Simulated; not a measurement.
# Cu4Sn5Sm2, PBE: a self-consistent calculation at fixed positions

Program: an electronic-structure code (development build), plane waves with its own PAW datasets. The cell matches entry 1528079 of the Crystallography Open Database, at 1.026 times its volume per atom.

## Input

Lengths are in Å, energies in eV and positions fractional. Keys for the starting density, mixing and convergence are left out.

```yaml
crystal:
  lattice:
    - [0.0, 4.469065, 0.0]
    - [4.469065, 0.0, 0.0]
    - [2.234533, 2.234533, -12.644197]
  atoms:
    - { symbol: Cu, position: [0.444, 0.444, 0.112] }
    - { symbol: Sn, position: [0.149, 0.149, 0.702] }
    - { symbol: Cu, position: [0.539, 0.539, 0.922] }
    - { symbol: Sm, position: [0.683, 0.683, 0.634] }
    - { symbol: Sm, position: [0.0, 0.0, 0.0] }
    - { symbol: Sn, position: [0.289, 0.789, 0.422] }
    - { symbol: Sn, position: [0.789, 0.289, 0.422] }
    - { symbol: Sn, position: [0.401, 0.901, 0.198] }
    - { symbol: Sn, position: [0.901, 0.401, 0.198] }
    - { symbol: Cu, position: [0.096, 0.596, 0.808] }
    - { symbol: Cu, position: [0.596, 0.096, 0.808] }
kpoints:
  mp_grid: { grid: [4, 4, 2], shift: [0.5, 0.5, 0.5] }
magnetization:
  spin_polarized: false
scf:
  occupations: { method: fermi_dirac }
  lower_state_search: "off"
hamiltonian:
  pseudopotentials: { kind: paw }
  xc: pbe
basis:
  ecutwfc: 420
```

## Result

- Free energy: -73103.9075 eV per cell, -6645.8098 eV per atom (its zero depends on the PAW datasets)
- Energy extrapolated to zero smearing: -73103.0395 eV per cell
- Valence electrons: 178
- k-points at the start of the run: 10
- Spin: not polarised

Electrons near each atom are the smooth valence density's integral over a sphere (radii in Å: Cu 1.40, Sn 1.40, Sm 1.40). The spheres may overlap, only waves up to 11 Å⁻¹ are summed, and the values aren't ionic charges.

| Atom | Electrons |
|---|---|
| Cu 1 | 18.89 |
| Sn 2 | 12.44 |
| Cu 3 | 18.40 |
| Sm 4 | 13.69 |
| Sm 5 | 13.59 |
| Sn 6 | 12.22 |
| Sn 7 | 12.22 |
| Sn 8 | 12.43 |
| Sn 9 | 12.43 |
| Cu 10 | 18.52 |
| Cu 11 | 18.52 |

Long-wave Fourier components of the smooth valence density, as its integral over the cell times exp(-iG·r), in electrons:

| h k l | d, Å | Re | Im |
|---|---|---|---|
| 0 0 1 | 12.644 | 30.0 | 17.7 |
| 0 0 2 | 6.322 | -17.5 | 5.95 |
| 0 1 0 | 4.401 | -18.6 | 0.30 |
| 0 1 1 | 4.401 | -18.6 | -0.30 |
| 1 0 0 | 4.401 | -18.6 | 0.30 |
| 1 0 1 | 4.401 | -18.6 | -0.30 |
| 0 0 3 | 4.215 | -26.6 | -21.8 |
| 0 1 2 | 3.949 | -8.33 | 9.71 |
| 0 1 -1 | 3.949 | -8.33 | -9.71 |
| 1 0 2 | 3.949 | -8.33 | 9.71 |
| 1 0 -1 | 3.949 | -8.33 | -9.71 |
| 0 1 3 | 3.349 | -1.25 | -3.43 |
| 0 1 -2 | 3.349 | -1.25 | 3.43 |
| 1 0 3 | 3.349 | -1.25 | -3.43 |

This state isn't known to be the ground state.
